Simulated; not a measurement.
# PbTiF3, a composed functional: a self-consistent calculation at fixed positions

Program: an electronic-structure code (development build), plane waves with its own PAW datasets. The cell is a known structure type with other elements put in, then strained and with its atoms displaced. It was generated, and needn't be a real material.

## Input

Lengths are in Å, energies in eV and positions fractional. Keys for the starting density, mixing and convergence are left out.

```yaml
crystal:
  lattice:
    - [4.203587, -0.002218, 0.036741]
    - [-0.002218, 4.169867, 0.002869]
    - [0.036741, 0.002869, 4.159445]
  atoms:
    - { symbol: Pb, position: [0.002549, 0.996037, 0.040907] }
    - { symbol: Ti, position: [0.503239, 0.447283, 0.527445], spin: 1.0 }
    - { symbol: F, position: [0.058289, 0.520404, 0.535457] }
    - { symbol: F, position: [0.497917, 0.016, 0.474374] }
    - { symbol: F, position: [0.4969, 0.479805, 0.98447] }
kpoints:
  mp_grid: { grid: [3, 3, 3], shift: [0, 0, 0] }
magnetization:
  spin_polarized: true
scf:
  occupations: { method: fermi_dirac }
hamiltonian:
  pseudopotentials: { kind: paw }
  xc:
    exchange: pbe
    correlation: pbe
    exx: { coeff: 0.171, omega: 0.301 }
basis:
  ecutwfc: 420
```

## Result

The hybrid ran on the mesh above. Its free energy and density were then corrected to a 4×4×4 mesh, by adding the change that a PBE run showed between the two meshes.

- Free energy: -16834.1858 eV per cell, -3366.8372 eV per atom (its zero depends on the PAW datasets)
- Valence electrons: 47
- k-points at the start of the run: 14
- Spin: collinear
- Total spin moment of the cell: about 2.0 μB

Electrons near each atom are the smooth valence density's integral over a sphere (radii in Å: Pb 1.40, Ti 1.40, F 0.96). The spheres may overlap, only waves up to 11 Å⁻¹ are summed, and the values aren't ionic charges. The spin moments are the program's own, from other spheres that don't overlap.

| Atom | Electrons | Spin moment, μB |
|---|---|---|
| Pb 1 | 11.84 | 0.07 |
| Ti 2 | 11.66 | 0.97 |
| F 3 | 6.77 | 0.03 |
| F 4 | 6.80 | 0.03 |
| F 5 | 6.77 | 0.03 |

Long-wave Fourier components of the smooth valence density, as its integral over the cell times exp(-iG·r), in electrons:

| h k l | d, Å | Re | Im |
|---|---|---|---|
| 1 0 0 | 4.203 | -5.71 | -2.40 |
| 0 1 0 | 4.170 | -4.85 | -3.30 |
| 0 0 1 | 4.159 | -5.37 | 0.07 |
| 1 0 1 | 2.983 | 9.59 | -0.03 |
| 1 -1 0 | 2.962 | 8.87 | -2.73 |
| 1 1 0 | 2.959 | 9.40 | 6.17 |
| 0 1 1 | 2.947 | 8.62 | -3.91 |
| 0 1 -1 | 2.943 | 8.02 | 7.29 |
| 1 0 -1 | 2.931 | 8.78 | 3.27 |
| 1 1 1 | 2.426 | 12.6 | -3.95 |
| 1 -1 1 | 2.426 | 14.0 | 0.50 |
| 1 -1 -1 | 2.400 | 13.7 | 1.02 |
| 1 1 -1 | 2.396 | 14.1 | -3.60 |
| 2 0 0 | 2.102 | 21.5 | -2.94 |

This state isn't known to be the ground state.
